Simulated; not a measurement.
# Hg2Pd6Se8, r2SCAN: a self-consistent calculation at fixed positions

Program: an electronic-structure code (development build), plane waves with its own PAW datasets. The cell is a known structure type with other elements put in, then strained and with its atoms displaced. It was generated, and needn't be a real material.

## Input

Lengths are in Å, energies in eV and positions fractional. Keys for the starting density, mixing and convergence are left out.

```yaml
crystal:
  lattice:
    - [6.741926, -0.152865, 0.019211]
    - [-0.152865, 6.795983, -0.021466]
    - [0.019211, -0.021466, 6.805642]
  atoms:
    - { symbol: Hg, position: [0.008902, 0.032732, 0.990578] }
    - { symbol: Hg, position: [0.482939, 0.492159, 0.489295] }
    - { symbol: Pd, position: [0.247883, 0.006926, 0.477167] }
    - { symbol: Pd, position: [0.508032, 0.763816, 0.008378] }
    - { symbol: Pd, position: [0.740006, 0.999254, 0.506275] }
    - { symbol: Pd, position: [0.501902, 0.239216, 0.984941] }
    - { symbol: Pd, position: [0.989909, 0.50367, 0.755216] }
    - { symbol: Pd, position: [0.999721, 0.480903, 0.229927] }
    - { symbol: Se, position: [0.254201, 0.235871, 0.258496] }
    - { symbol: Se, position: [0.238292, 0.751622, 0.722795] }
    - { symbol: Se, position: [0.770343, 0.745404, 0.262481] }
    - { symbol: Se, position: [0.724522, 0.249101, 0.721011] }
    - { symbol: Se, position: [0.771687, 0.7204, 0.741963] }
    - { symbol: Se, position: [0.76155, 0.267071, 0.240327] }
    - { symbol: Se, position: [0.271212, 0.284446, 0.776907] }
    - { symbol: Se, position: [0.262415, 0.743658, 0.228631] }
kpoints:
  mp_grid: { grid: [3, 3, 3], shift: [0.0, 0.5, 0.5] }
magnetization:
  spin_polarized: false
scf:
  occupations: { method: fermi_dirac }
  lower_state_search: "off"
hamiltonian:
  pseudopotentials: { kind: paw }
  xc: r2scan
basis:
  ecutwfc: 500
```

## Result

- Free energy: -113394.6315 eV per cell, -7087.1645 eV per atom (its zero depends on the PAW datasets)
- Energy extrapolated to zero smearing: -113394.5199 eV per cell
- Valence electrons: 276
- k-points at the start of the run: 14
- Spin: not polarised

Electrons near each atom are the smooth valence density's integral over a sphere (radii in Å: Hg 1.40, Pd 1.40, Se 1.40). The spheres may overlap, only waves up to 11 Å⁻¹ are summed, and the values aren't ionic charges.

| Atom | Electrons |
|---|---|
| Hg 1 | 18.52 |
| Hg 2 | 18.55 |
| Pd 3 | 17.58 |
| Pd 4 | 17.44 |
| Pd 5 | 17.52 |
| Pd 6 | 17.73 |
| Pd 7 | 17.76 |
| Pd 8 | 17.72 |
| Se 9 | 15.48 |
| Se 10 | 15.21 |
| Se 11 | 15.18 |
| Se 12 | 15.45 |
| Se 13 | 15.42 |
| Se 14 | 15.47 |
| Se 15 | 15.45 |
| Se 16 | 15.33 |

Long-wave Fourier components of the smooth valence density, as its integral over the cell times exp(-iG·r), in electrons:

| h k l | d, Å | Re | Im |
|---|---|---|---|
| 0 0 1 | 6.806 | 0.19 | -1.49 |
| 0 1 0 | 6.791 | -4.58 | -6.56 |
| 1 0 0 | 6.737 | -0.58 | -1.12 |
| 1 -1 0 | 4.894 | 0.33 | -5.02 |
| 0 1 -1 | 4.822 | 2.02 | -0.54 |
| 1 0 1 | 4.801 | 1.73 | -3.60 |
| 0 1 1 | 4.792 | 1.70 | -7.85 |
| 1 0 -1 | 4.775 | 9.12 | -1.75 |
| 1 1 0 | 4.678 | -1.63 | 0.54 |
| 1 -1 1 | 3.989 | 3.74 | 2.07 |
| 1 -1 -1 | 3.958 | -7.86 | 3.51 |
| 1 1 -1 | 3.856 | 8.46 | -6.70 |
| 1 1 1 | 3.854 | -19.2 | -6.12 |
| 0 0 2 | 3.403 | -38.3 | -2.05 |

This state isn't known to be the ground state.
